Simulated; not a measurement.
# Cd3Nb, PBE: a self-consistent calculation at fixed positions

Program: an electronic-structure code (development build), plane waves with its own PAW datasets. The cell is strained, with displaced atoms. It was generated, and needn't be a real material.

## Input

Lengths are in Å, energies in eV and positions fractional. Keys for the starting density, mixing and convergence are left out.

```yaml
crystal:
  lattice:
    - [4.023262, 0.01582, -0.212044]
    - [0.01582, 4.213948, -0.159033]
    - [-0.212044, -0.159033, 4.053977]
  atoms:
    - { symbol: Cd, position: [0.021231, 0.526529, 0.493101] }
    - { symbol: Cd, position: [0.476976, 0.998668, 0.477645] }
    - { symbol: Cd, position: [0.525304, 0.477291, 0.978952] }
    - { symbol: Nb, position: [0.966191, 0.999206, 0.002803] }
kpoints:
  mp_grid: { grid: [5, 4, 5], shift: [0.0, 0.0, 0.5] }
magnetization:
  spin_polarized: false
scf:
  occupations: { method: cold, width: 0.1014 }
  lower_state_search: "off"
hamiltonian:
  pseudopotentials: { kind: paw }
  xc: pbe
basis:
  ecutwfc: 420
```

## Result

- Free energy: -29313.6844 eV per cell, -7328.4211 eV per atom (its zero depends on the PAW datasets)
- Energy extrapolated to zero smearing: -29313.6843 eV per cell
- Valence electrons: 73
- k-points at the start of the run: 51
- Spin: not polarised

Electrons near each atom are the smooth valence density's integral over a sphere (radii in Å: Cd 1.40, Nb 1.40). The spheres may overlap, only waves up to 11 Å⁻¹ are summed, and the values aren't ionic charges.

| Atom | Electrons |
|---|---|
| Cd 1 | 19.12 |
| Cd 2 | 19.15 |
| Cd 3 | 19.14 |
| Nb 4 | 11.42 |

Long-wave Fourier components of the smooth valence density, as its integral over the cell times exp(-iG·r), in electrons:

| h k l | d, Å | Re | Im |
|---|---|---|---|
| 0 1 0 | 4.205 | -6.51 | 0.56 |
| 0 0 1 | 4.029 | -6.87 | -0.97 |
| 1 0 0 | 4.007 | -6.88 | 0.00 |
| 0 1 -1 | 3.026 | -6.89 | -1.02 |
| 1 0 -1 | 3.002 | -6.10 | 7.86 |
| 1 1 0 | 2.903 | -6.08 | 3.08 |
| 1 -1 0 | 2.898 | -7.29 | -4.79 |
| 0 1 1 | 2.804 | -6.13 | -7.05 |
| 1 0 1 | 2.703 | -7.18 | 6.10 |
| 1 1 -1 | 2.513 | 39.6 | -4.27 |
| 1 -1 -1 | 2.379 | 37.2 | -3.73 |
| 1 -1 1 | 2.328 | 36.7 | 2.87 |
| 1 1 1 | 2.224 | 34.6 | 2.44 |
| 0 2 0 | 2.102 | 32.4 | -0.24 |

This state isn't known to be the ground state.
